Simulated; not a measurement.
# Mn2, PBE: a self-consistent calculation at fixed positions

Program: an electronic-structure code (development build), plane waves with its own PAW datasets. The cell is a known structure type with other elements put in, at an estimated volume. It was generated, and needn't be a real material.

## Input

Lengths are in Å, energies in eV and positions fractional. Keys for the starting density, mixing and convergence are left out.

```yaml
crystal:
  lattice:
    - [2.95668646, 0.0, 0.0]
    - [0.0, 2.95668646, 0.0]
    - [0.0, 0.0, 2.95668646]
  atoms:
    - { symbol: Mn, position: [0.0, 0.0, 0.0], spin: 4.4, spin_axis: [0.55177, -0.83218, 0.05506] }
    - { symbol: Mn, position: [0.5, 0.5, 0.5], spin: 4.4, spin_axis: [0.05431, 0.68491, 0.7266] }
kpoints:
  mp_grid: { grid: [6, 6, 6], shift: [0.0, 0.0, 0.0] }
magnetization:
  noncollinear: true
  spin_orbit: false
scf:
  occupations: { method: fermi_dirac, width: 0.1026 }
hamiltonian:
  pseudopotentials: { kind: paw }
  xc: pbe
basis:
  ecutwfc: 420
```

## Result

The moments were held by a constraint that the input above leaves out: spin_locking {"lock_directions": true}.

- Free energy: -7797.3169 eV per cell, -3898.6585 eV per atom (its zero depends on the PAW datasets)
- Energy extrapolated to zero smearing: -7797.2460 eV per cell
- Valence electrons: 30
- k-points at the start of the run: 20
- Spin: spinor wavefunctions
- Total spin moment of the cell: about (1.5, -0.4, 1.9) μB

Electrons near each atom are the smooth valence density's integral over a sphere (radii in Å: Mn 1.40). The spheres may overlap, only waves up to 11 Å⁻¹ are summed, and the values aren't ionic charges. The spin moments are the program's own, under a smooth weight round each atom that overlaps its neighbours', so an atom can show some of a neighbour's spin and they needn't add up to the total.

| Atom | Electrons | Spin moment (x, y, z), μB |
|---|---|---|
| Mn 1 | 14.67 | 1.29, -1.92, 0.16 |
| Mn 2 | 14.67 | 0.15, 1.56, 1.70 |

Long-wave Fourier components of the smooth valence density, as its integral over the cell times exp(-iG·r), in electrons:

| h k l | d, Å | Re | Im |
|---|---|---|---|
| 0 1 1 | 2.091 | 15.6 | 0.00 |
| 0 1 -1 | 2.091 | 15.6 | 0.00 |
| 1 0 1 | 2.091 | 15.6 | 0.00 |
| 1 0 -1 | 2.091 | 15.6 | 0.00 |
| 1 1 0 | 2.091 | 15.6 | 0.00 |
| 1 -1 0 | 2.091 | 15.6 | 0.00 |
| 0 0 2 | 1.478 | 10.2 | 0.00 |
| 0 2 0 | 1.478 | 10.2 | 0.00 |
| 2 0 0 | 1.478 | 10.2 | 0.00 |
| 1 2 1 | 1.207 | 6.91 | 0.00 |
| 1 2 -1 | 1.207 | 6.91 | 0.00 |
| 1 -2 1 | 1.207 | 6.91 | 0.00 |
| 1 -2 -1 | 1.207 | 6.91 | 0.00 |
| 2 1 1 | 1.207 | 6.91 | 0.00 |
